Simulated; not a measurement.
# Al2Ag2Te3, PBE: a self-consistent calculation at fixed positions

Program: an electronic-structure code (development build), plane waves with its own PAW datasets. The cell is a crystal's, with a point defect. It was generated, and needn't be a real material.

## Input

Lengths are in Å, energies in eV and positions fractional. Keys for the starting density, mixing and convergence are left out.

```yaml
crystal:
  lattice:
    - [0.125383, 6.094759, 0.025151]
    - [6.143546, 0.125383, 0.020733]
    - [3.114986, 3.086441, -5.725233]
  atoms:
    - { symbol: Al, position: [0.502552, 0.49854, 0.999695] }
    - { symbol: Al, position: [0.252153, 0.759642, 0.501068] }
    - { symbol: Ag, position: [8.3e-05, 0.995014, 0.005953] }
    - { symbol: Ag, position: [0.752007, 0.247507, 0.495986] }
    - { symbol: Te, position: [0.359984, 0.366155, 0.7625] }
    - { symbol: Te, position: [0.867923, 0.870861, 0.752264] }
    - { symbol: Te, position: [0.131804, 0.626109, 0.253275] }
kpoints:
  mp_grid: { grid: [4, 4, 3], shift: [0.0, 0.5, 0.5] }
magnetization:
  spin_polarized: false
scf:
  occupations: { method: fermi_dirac }
  lower_state_search: "off"
hamiltonian:
  pseudopotentials: { kind: paw }
  xc: pbe
basis:
  ecutwfc: 420
```

## Result

- Free energy: -37195.0337 eV per cell, -5313.5762 eV per atom (its zero depends on the PAW datasets)
- Energy extrapolated to zero smearing: -37195.0208 eV per cell
- Valence electrons: 92
- k-points at the start of the run: 24
- Spin: not polarised

Electrons near each atom are the smooth valence density's integral over a sphere (radii in Å: Al 1.40, Ag 1.40, Te 1.40). The spheres may overlap, only waves up to 11 Å⁻¹ are summed, and the values aren't ionic charges.

| Atom | Electrons |
|---|---|
| Al 1 | 1.98 |
| Al 2 | 2.00 |
| Ag 3 | 18.17 |
| Ag 4 | 18.13 |
| Te 5 | 14.28 |
| Te 6 | 14.31 |
| Te 7 | 14.31 |

Long-wave Fourier components of the smooth valence density, as its integral over the cell times exp(-iG·r), in electrons:

| h k l | d, Å | Re | Im |
|---|---|---|---|
| 0 0 1 | 5.748 | 0.95 | 12.4 |
| 0 1 0 | 5.430 | 6.18 | -5.16 |
| 0 1 1 | 5.401 | 23.3 | 23.4 |
| 1 0 0 | 5.400 | 24.4 | 4.61 |
| 1 0 1 | 5.364 | 4.96 | -24.2 |
| 1 1 1 | 4.415 | -12.1 | -2.82 |
| 1 -1 0 | 4.238 | 11.9 | 0.95 |
| 1 1 0 | 3.519 | 27.6 | 32.3 |
| 1 1 2 | 3.484 | 28.8 | -31.7 |
| 1 -1 -1 | 3.413 | 30.3 | -31.9 |
| 1 -1 1 | 3.409 | 29.8 | 30.2 |
| 0 1 -1 | 3.260 | 5.23 | 5.81 |
| 1 0 -1 | 3.255 | 18.8 | -6.28 |
| 0 1 2 | 3.241 | 21.0 | -21.4 |

This state isn't known to be the ground state.
